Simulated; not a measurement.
# Li4Ca2, PBE: a self-consistent calculation at fixed positions

Program: an electronic-structure code (development build), plane waves with its own PAW datasets. The cell matches entry 1536964 of the Crystallography Open Database, at 1.043 times its volume per atom.

## Input

Lengths are in Å, energies in eV and positions fractional. Keys for the starting density, mixing and convergence are left out.

```yaml
crystal:
  lattice:
    - [0.0, 4.490414, 4.490414]
    - [4.490414, 0.0, 4.490414]
    - [4.490414, 4.490414, 0.0]
  atoms:
    - { symbol: Li, position: [0.625, 0.625, 0.625] }
    - { symbol: Li, position: [0.125, 0.625, 0.625] }
    - { symbol: Li, position: [0.625, 0.625, 0.125] }
    - { symbol: Li, position: [0.625, 0.125, 0.625] }
    - { symbol: Ca, position: [0.0, 0.0, 0.0] }
    - { symbol: Ca, position: [0.25, 0.25, 0.25] }
kpoints:
  mp_grid: { grid: [4, 4, 4], shift: [0.0, 0.0, 0.0] }
magnetization:
  spin_polarized: false
scf:
  occupations: { method: fermi_dirac }
  lower_state_search: "off"
hamiltonian:
  pseudopotentials: { kind: paw }
  xc: pbe
basis:
  ecutwfc: 420
```

## Result

- Free energy: -4452.5452 eV per cell, -742.0909 eV per atom (its zero depends on the PAW datasets)
- Energy extrapolated to zero smearing: -4452.4596 eV per cell
- Valence electrons: 32
- k-points at the start of the run: 8
- Spin: not polarised

Electrons near each atom are the smooth valence density's integral over a sphere (radii in Å: Li 1.40, Ca 1.40). The spheres may overlap, only waves up to 11 Å⁻¹ are summed, and the values aren't ionic charges.

| Atom | Electrons |
|---|---|
| Li 1 | 2.44 |
| Li 2 | 2.44 |
| Li 3 | 2.44 |
| Li 4 | 2.44 |
| Ca 5 | 8.29 |
| Ca 6 | 8.29 |

Long-wave Fourier components of the smooth valence density, as its integral over the cell times exp(-iG·r), in electrons:

| h k l | d, Å | Re | Im |
|---|---|---|---|
| 0 0 1 | 5.185 | 4.34 | -4.34 |
| 0 1 0 | 5.185 | 4.34 | -4.34 |
| 1 0 0 | 5.185 | 4.34 | -4.34 |
| 1 1 1 | 5.185 | 4.34 | 4.34 |
| 0 1 -1 | 3.175 | 11.5 | 0.00 |
| 1 0 -1 | 3.175 | 11.5 | 0.00 |
| 1 1 2 | 3.175 | 11.5 | 0.00 |
| 1 -1 0 | 3.175 | 11.5 | 0.00 |
| 1 2 1 | 3.175 | 11.5 | 0.00 |
| 2 1 1 | 3.175 | 11.5 | 0.00 |
| 0 1 2 | 2.708 | 7.52 | 7.52 |
| 0 2 1 | 2.708 | 7.52 | 7.52 |
| 1 0 2 | 2.708 | 7.52 | 7.52 |
| 1 1 -1 | 2.708 | 7.52 | -7.52 |

This state isn't known to be the ground state.
